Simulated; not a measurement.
# BrPtC7H4, r2SCAN: a self-consistent calculation at fixed positions

Program: an electronic-structure code (development build), plane waves with its own PAW datasets. The cell is disordered. It was generated, and needn't be a real material.

## Input

Lengths are in Å, energies in eV and positions fractional. Keys for the starting density, mixing and convergence are left out.

```yaml
crystal:
  lattice:
    - [6.66804, -0.003997, 0.547449]
    - [0.25537, 5.098468, 0.467172]
    - [-0.123608, -0.484455, 5.350048]
  atoms:
    - { symbol: Br, position: [0.713495, 0.815102, 0.431871] }
    - { symbol: Pt, position: [0.157578, 0.63071, 0.62237] }
    - { symbol: C, position: [0.511309, 0.386624, 0.280779] }
    - { symbol: C, position: [0.365751, 0.114065, 0.602834] }
    - { symbol: C, position: [0.851627, 0.517382, 0.013272] }
    - { symbol: H, position: [0.188743, 0.337006, 0.044769] }
    - { symbol: H, position: [0.821593, 0.366063, 0.644601] }
    - { symbol: C, position: [0.385233, 0.969478, 0.156836] }
    - { symbol: C, position: [0.033387, 0.141219, 0.425047] }
    - { symbol: H, position: [0.486383, 0.804068, 0.799482] }
    - { symbol: H, position: [0.3949, 0.558248, 0.972532] }
    - { symbol: C, position: [0.967526, 0.977428, 0.015327] }
    - { symbol: C, position: [0.644849, 0.134288, 0.870361] }
kpoints:
  mp_grid: { grid: [3, 4, 4], shift: [0.0, 0.0, 0.5] }
magnetization:
  spin_polarized: false
scf:
  occupations: { method: fermi_dirac }
  lower_state_search: "off"
hamiltonian:
  pseudopotentials: { kind: paw }
  xc: r2scan
basis:
  ecutwfc: 500
```

## Result

- Free energy: -17106.5324 eV per cell, -1315.8871 eV per atom (its zero depends on the PAW datasets)
- Energy extrapolated to zero smearing: -17106.4091 eV per cell
- Valence electrons: 57
- k-points at the start of the run: 24
- Spin: not polarised

Electrons near each atom are the smooth valence density's integral over a sphere (radii in Å: Br 1.40, Pt 1.40, C 1.06, H 0.66). The spheres may overlap, only waves up to 11 Å⁻¹ are summed, and the values aren't ionic charges.

| Atom | Electrons |
|---|---|
| Br 1 | 5.84 |
| Pt 2 | 16.41 |
| C 3 | 2.90 |
| C 4 | 2.93 |
| C 5 | 2.86 |
| H 6 | 0.41 |
| H 7 | 0.43 |
| C 8 | 2.89 |
| C 9 | 2.89 |
| H 10 | 0.43 |
| H 11 | 0.43 |
| C 12 | 2.88 |
| C 13 | 2.92 |

Long-wave Fourier components of the smooth valence density, as its integral over the cell times exp(-iG·r), in electrons:

| h k l | d, Å | Re | Im |
|---|---|---|---|
| 1 0 0 | 6.668 | 4.99 | -7.58 |
| 0 0 1 | 5.364 | -9.87 | 6.10 |
| 0 1 0 | 5.118 | -2.37 | 7.68 |
| 1 0 1 | 4.305 | 3.91 | 14.0 |
| 1 1 0 | 4.176 | -0.57 | 11.2 |
| 1 0 -1 | 4.065 | -10.7 | 2.86 |
| 1 -1 0 | 3.953 | -9.66 | -0.05 |
| 0 1 -1 | 3.709 | 9.26 | -1.23 |
| 0 1 1 | 3.697 | -0.89 | -11.9 |
| 1 1 1 | 3.351 | -8.02 | -5.56 |
| 2 0 0 | 3.334 | -2.36 | -7.28 |
| 1 1 -1 | 3.242 | 10.6 | -7.91 |
| 1 -1 1 | 3.241 | 1.68 | -15.6 |
| 1 -1 -1 | 3.127 | 4.96 | 8.69 |

This state isn't known to be the ground state.
